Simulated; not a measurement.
# P4Cu2Y2, PBE: a self-consistent calculation at fixed positions

Program: an electronic-structure code (development build), plane waves with its own PAW datasets. The cell is strained, with displaced atoms. It was generated, and needn't be a real material.

## Input

Lengths are in Å, energies in eV and positions fractional. Keys for the starting density, mixing and convergence are left out.

```yaml
crystal:
  lattice:
    - [2.473419, 2.487647, 0.097362]
    - [2.737363, -2.748772, -0.105671]
    - [0.015226, -0.368077, -9.636992]
  atoms:
    - { symbol: P, position: [0.246914, 0.225695, 0.990984] }
    - { symbol: P, position: [0.742515, 0.754538, 0.991589] }
    - { symbol: Cu, position: [0.237068, 0.239464, 0.502129] }
    - { symbol: Cu, position: [0.743211, 0.74827, 0.494084] }
    - { symbol: "Y", position: [0.227094, 0.763586, 0.762253] }
    - { symbol: "Y", position: [0.728518, 0.23488, 0.229993] }
    - { symbol: P, position: [0.255132, 0.763985, 0.327823] }
    - { symbol: P, position: [0.729928, 0.244853, 0.666296] }
kpoints:
  mp_grid: { grid: [5, 5, 2], shift: [0.0, 0.0, 0.5] }
magnetization:
  spin_polarized: false
scf:
  occupations: { method: fermi_dirac }
  lower_state_search: "off"
hamiltonian:
  pseudopotentials: { kind: paw }
  xc: pbe
basis:
  ecutwfc: 420
```

## Result

- Free energy: -23976.7636 eV per cell, -2997.0955 eV per atom (its zero depends on the PAW datasets)
- Energy extrapolated to zero smearing: -23976.7387 eV per cell
- Valence electrons: 80
- k-points at the start of the run: 25
- Spin: not polarised

Electrons near each atom are the smooth valence density's integral over a sphere (radii in Å: P 1.39, Cu 1.40, Y 1.40). The spheres may overlap, only waves up to 11 Å⁻¹ are summed, and the values aren't ionic charges.

| Atom | Electrons |
|---|---|
| P 1 | 4.52 |
| P 2 | 4.52 |
| Cu 3 | 18.86 |
| Cu 4 | 18.86 |
| Y 5 | 9.09 |
| Y 6 | 9.06 |
| P 7 | 4.83 |
| P 8 | 4.84 |

Long-wave Fourier components of the smooth valence density, as its integral over the cell times exp(-iG·r), in electrons:

| h k l | d, Å | Re | Im |
|---|---|---|---|
| 0 0 1 | 9.616 | -30.2 | 0.03 |
| 0 0 2 | 4.808 | 21.4 | 0.65 |
| 0 1 0 | 3.875 | 2.99 | 0.09 |
| 0 1 1 | 3.665 | -7.96 | -0.36 |
| 0 1 -1 | 3.527 | 6.83 | -0.07 |
| 1 0 0 | 3.504 | 0.20 | 0.01 |
| 1 0 -1 | 3.351 | -9.04 | -1.33 |
| 1 0 1 | 3.237 | 7.82 | 1.64 |
| 0 0 3 | 3.205 | -25.2 | -0.45 |
| 0 1 2 | 3.102 | -6.98 | -0.19 |
| 0 1 -2 | 2.939 | 6.49 | -0.23 |
| 1 0 -2 | 2.907 | -2.84 | -0.12 |
| 1 0 2 | 2.763 | 3.47 | 0.49 |
| 1 -1 0 | 2.603 | 18.5 | -0.81 |

This state isn't known to be the ground state.
